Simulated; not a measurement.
# Na2Sb2Cl6, a composed functional: a self-consistent calculation at fixed positions

Program: an electronic-structure code (development build), plane waves with its own PAW datasets. The cell is a known structure type with other elements put in, at an estimated volume. It was generated, and needn't be a real material.

## Input

Lengths are in Å, energies in eV and positions fractional. Keys for the starting density, mixing and convergence are left out.

```yaml
crystal:
  lattice:
    - [3.190172, 5.525539, 0.0]
    - [-3.190172, 5.525539, 0.0]
    - [0.0, -3.683688, 6.391982]
  atoms:
    - { symbol: Na, position: [0.6391, 0.6391, 0.9173] }
    - { symbol: Na, position: [0.3609, 0.3609, 0.0827] }
    - { symbol: Sb, position: [0.83904, 0.83904, 0.51712] }
    - { symbol: Sb, position: [0.16096, 0.16096, 0.48288] }
    - { symbol: Cl, position: [0.8099, 0.0413, 0.2914] }
    - { symbol: Cl, position: [0.4402, 0.8099, 0.2914] }
    - { symbol: Cl, position: [0.0413, 0.4402, 0.2914] }
    - { symbol: Cl, position: [0.1901, 0.9587, 0.7086] }
    - { symbol: Cl, position: [0.5598, 0.1901, 0.7086] }
    - { symbol: Cl, position: [0.9587, 0.5598, 0.7086] }
kpoints:
  mp_grid: { grid: [4, 4, 3], shift: [0.5, 0.5, 0.0] }
magnetization:
  spin_polarized: false
scf:
  occupations: { method: fermi_dirac }
  lower_state_search: "off"
hamiltonian:
  pseudopotentials: { kind: paw }
  xc: { exchange: rpbe, correlation: lda }
basis:
  ecutwfc: 420
```

## Result

- Free energy: -22710.4035 eV per cell, -2271.0403 eV per atom (its zero depends on the PAW datasets)
- Energy extrapolated to zero smearing: -22710.3462 eV per cell
- Valence electrons: 90
- k-points at the start of the run: 24
- Spin: not polarised

Electrons near each atom are the smooth valence density's integral over a sphere (radii in Å: Na 1.40, Sb 1.40, Cl 1.28). The spheres may overlap, only waves up to 11 Å⁻¹ are summed, and the values aren't ionic charges.

| Atom | Electrons |
|---|---|
| Na 1 | 8.21 |
| Na 2 | 8.21 |
| Sb 3 | 13.57 |
| Sb 4 | 13.57 |
| Cl 5 | 6.49 |
| Cl 6 | 6.49 |
| Cl 7 | 6.49 |
| Cl 8 | 6.49 |
| Cl 9 | 6.49 |
| Cl 10 | 6.49 |

Long-wave Fourier components of the smooth valence density, as its integral over the cell times exp(-iG·r), in electrons:

| h k l | d, Å | Re | Im |
|---|---|---|---|
| 0 0 1 | 6.392 | -20.9 | 0.00 |
| 0 1 0 | 5.309 | 7.54 | 0.00 |
| 1 1 -1 | 5.309 | 7.54 | 0.00 |
| 1 0 0 | 5.309 | 7.54 | 0.00 |
| 1 1 0 | 4.787 | -17.2 | 0.00 |
| 0 1 -1 | 4.787 | -17.2 | 0.00 |
| 1 0 -1 | 4.787 | -17.2 | 0.00 |
| 0 1 1 | 3.621 | -24.1 | 0.00 |
| 1 0 1 | 3.621 | -24.1 | 0.00 |
| 1 1 -2 | 3.621 | -24.1 | 0.00 |
| 0 0 2 | 3.196 | 4.74 | 0.00 |
| 1 2 -1 | 3.190 | 21.7 | 0.00 |
| 1 -1 0 | 3.190 | 21.7 | 0.00 |
| 2 1 -1 | 3.190 | 21.7 | 0.00 |

This state isn't known to be the ground state.
